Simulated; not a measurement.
# B4COCl6, PBEsol: a self-consistent calculation at fixed positions

Program: an electronic-structure code (development build), plane waves with its own PAW datasets. The cell is strained, with displaced atoms. It was generated, and needn't be a real material.

## Input

Lengths are in Å, energies in eV and positions fractional. Keys for the starting density, mixing and convergence are left out.

```yaml
crystal:
  lattice:
    - [5.706074, 3.337984, 2.456193]
    - [-5.750567, 3.281249, 2.626508]
    - [-0.071382, -6.593663, 2.508802]
  atoms:
    - { symbol: B, position: [0.304896, 0.305962, 0.303005] }
    - { symbol: B, position: [0.318188, 0.329444, 0.068199] }
    - { symbol: B, position: [0.079774, 0.308749, 0.316016] }
    - { symbol: B, position: [0.301673, 0.050853, 0.302803] }
    - { symbol: C, position: [0.494792, 0.506902, 0.506063] }
    - { symbol: O, position: [0.653121, 0.655839, 0.658964] }
    - { symbol: Cl, position: [0.10946, 0.117225, 0.787413] }
    - { symbol: Cl, position: [0.803446, 0.119032, 0.112435] }
    - { symbol: Cl, position: [0.123706, 0.809139, 0.110792] }
    - { symbol: Cl, position: [0.543376, 0.53993, 0.089401] }
    - { symbol: Cl, position: [0.070111, 0.527527, 0.536275] }
    - { symbol: Cl, position: [0.541422, 0.087881, 0.554975] }
kpoints:
  mp_grid: { grid: [3, 3, 3], shift: [0.5, 0.0, 0.5] }
magnetization:
  spin_polarized: false
scf:
  occupations: { method: fermi_dirac }
  lower_state_search: "off"
hamiltonian:
  pseudopotentials: { kind: paw }
  xc: pbesol
basis:
  ecutwfc: 420
```

## Result

- Free energy: -7787.4072 eV per cell, -648.9506 eV per atom (its zero depends on the PAW datasets)
- Energy extrapolated to zero smearing: -7787.4072 eV per cell
- Valence electrons: 64
- k-points at the start of the run: 14
- Spin: not polarised

Electrons near each atom are the smooth valence density's integral over a sphere (radii in Å: B 1.15, C 1.06, O 0.95, Cl 1.28). The spheres may overlap, only waves up to 11 Å⁻¹ are summed, and the values aren't ionic charges.

| Atom | Electrons |
|---|---|
| B 1 | 3.75 |
| B 2 | 3.14 |
| B 3 | 3.15 |
| B 4 | 3.31 |
| C 5 | 4.85 |
| O 6 | 5.91 |
| Cl 7 | 6.26 |
| Cl 8 | 6.32 |
| Cl 9 | 6.45 |
| Cl 10 | 6.33 |
| Cl 11 | 6.24 |
| Cl 12 | 6.23 |

Long-wave Fourier components of the smooth valence density, as its integral over the cell times exp(-iG·r), in electrons:

| h k l | d, Å | Re | Im |
|---|---|---|---|
| 0 1 0 | 6.104 | -2.65 | -5.87 |
| 0 0 1 | 6.004 | -2.75 | -4.55 |
| 1 0 0 | 5.971 | -2.36 | -5.11 |
| 1 0 -1 | 5.745 | 9.35 | 0.20 |
| 1 -1 0 | 5.726 | 9.57 | 0.57 |
| 0 1 -1 | 5.695 | 9.12 | -0.01 |
| 1 -1 -1 | 4.207 | 7.06 | -3.62 |
| 1 1 -1 | 4.160 | 8.55 | 4.71 |
| 1 -1 1 | 4.083 | 6.59 | 3.11 |
| 0 1 1 | 3.573 | 2.01 | 0.52 |
| 1 1 0 | 3.551 | 1.87 | -1.37 |
| 1 0 1 | 3.507 | 0.47 | -0.42 |
| 1 -2 0 | 3.398 | -14.6 | -2.70 |
| 0 2 -1 | 3.378 | -14.7 | 2.55 |

This state isn't known to be the ground state.
